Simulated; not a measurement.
# Co7RuB2Tm2, a composed functional: a self-consistent calculation at fixed positions

Program: an electronic-structure code (development build), plane waves with its own PAW datasets. The cell is a crystal's, with a point defect. It was generated, and needn't be a real material.

## Input

Lengths are in Å, energies in eV and positions fractional. Keys for the starting density, mixing and convergence are left out.

```yaml
crystal:
  lattice:
    - [5.068088, 0.026127, 0.027732]
    - [-2.511418, 4.247057, -0.039409]
    - [0.037323, -0.039695, 6.674884]
  atoms:
    - { symbol: Co, position: [0.352493, 0.687488, 0.987934] }
    - { symbol: Ru, position: [0.65501, 0.336056, 0.988001] }
    - { symbol: B, position: [0.352328, 0.68969, 0.494708] }
    - { symbol: B, position: [0.670946, 0.329214, 0.511889] }
    - { symbol: Co, position: [0.505274, 0.004226, 0.296994] }
    - { symbol: Co, position: [0.472689, 0.469552, 0.292668] }
    - { symbol: Co, position: [0.973628, 0.494149, 0.278087] }
    - { symbol: Co, position: [0.027532, 0.525065, 0.722245] }
    - { symbol: Co, position: [0.469776, 0.472821, 0.722419] }
    - { symbol: Co, position: [0.486251, 0.987637, 0.708944] }
    - { symbol: Tm, position: [0.015417, 0.030822, 0.999801] }
    - { symbol: Tm, position: [0.98798, 0.997609, 0.494299] }
kpoints:
  mp_grid: { grid: [4, 4, 3], shift: [0.0, 0.0, 0.0] }
magnetization:
  spin_polarized: false
scf:
  occupations: { method: tetrahedron }
  lower_state_search: "off"
hamiltonian:
  pseudopotentials: { kind: paw }
  xc:
    exchange: { pbe: { weight: 1.0, kappa: 1.152, mu: 0.1502 } }
    correlation: pbe
basis:
  ecutwfc: 420
```

## Result

- Free energy: -67487.1245 eV per cell, -5623.9270 eV per atom (its zero depends on the PAW datasets)
- Valence electrons: 187
- k-points at the start of the run: 26
- Spin: not polarised

Electrons near each atom are the smooth valence density's integral over a sphere (radii in Å: Co 1.39, Ru 1.40, B 1.15, Tm 1.40). The spheres may overlap, only waves up to 11 Å⁻¹ are summed, and the values aren't ionic charges.

| Atom | Electrons |
|---|---|
| Co 1 | 17.04 |
| Ru 2 | 15.52 |
| B 3 | 3.31 |
| B 4 | 3.20 |
| Co 5 | 17.44 |
| Co 6 | 17.26 |
| Co 7 | 17.17 |
| Co 8 | 17.32 |
| Co 9 | 17.37 |
| Co 10 | 17.61 |
| Tm 11 | 21.05 |
| Tm 12 | 21.00 |

Long-wave Fourier components of the smooth valence density, as its integral over the cell times exp(-iG·r), in electrons:

| h k l | d, Å | Re | Im |
|---|---|---|---|
| 0 0 1 | 6.674 | 3.82 | 2.15 |
| 1 0 0 | 4.376 | -9.69 | -7.78 |
| 1 -1 0 | 4.335 | -6.52 | 2.60 |
| 0 1 0 | 4.260 | -5.08 | -3.08 |
| 1 0 1 | 3.665 | 2.56 | -5.68 |
| 1 -1 1 | 3.662 | -5.75 | 1.04 |
| 1 0 -1 | 3.654 | -10.4 | -1.55 |
| 0 1 -1 | 3.611 | -2.36 | 1.57 |
| 1 -1 -1 | 3.610 | -1.31 | 4.07 |
| 0 1 1 | 3.571 | -10.9 | -1.47 |
| 0 0 2 | 3.337 | -11.2 | 7.90 |
| 1 -1 2 | 2.665 | 39.4 | 6.89 |
| 1 0 2 | 2.658 | 33.9 | -1.53 |
| 1 0 -2 | 2.649 | 36.4 | 5.27 |

This state isn't known to be the ground state.
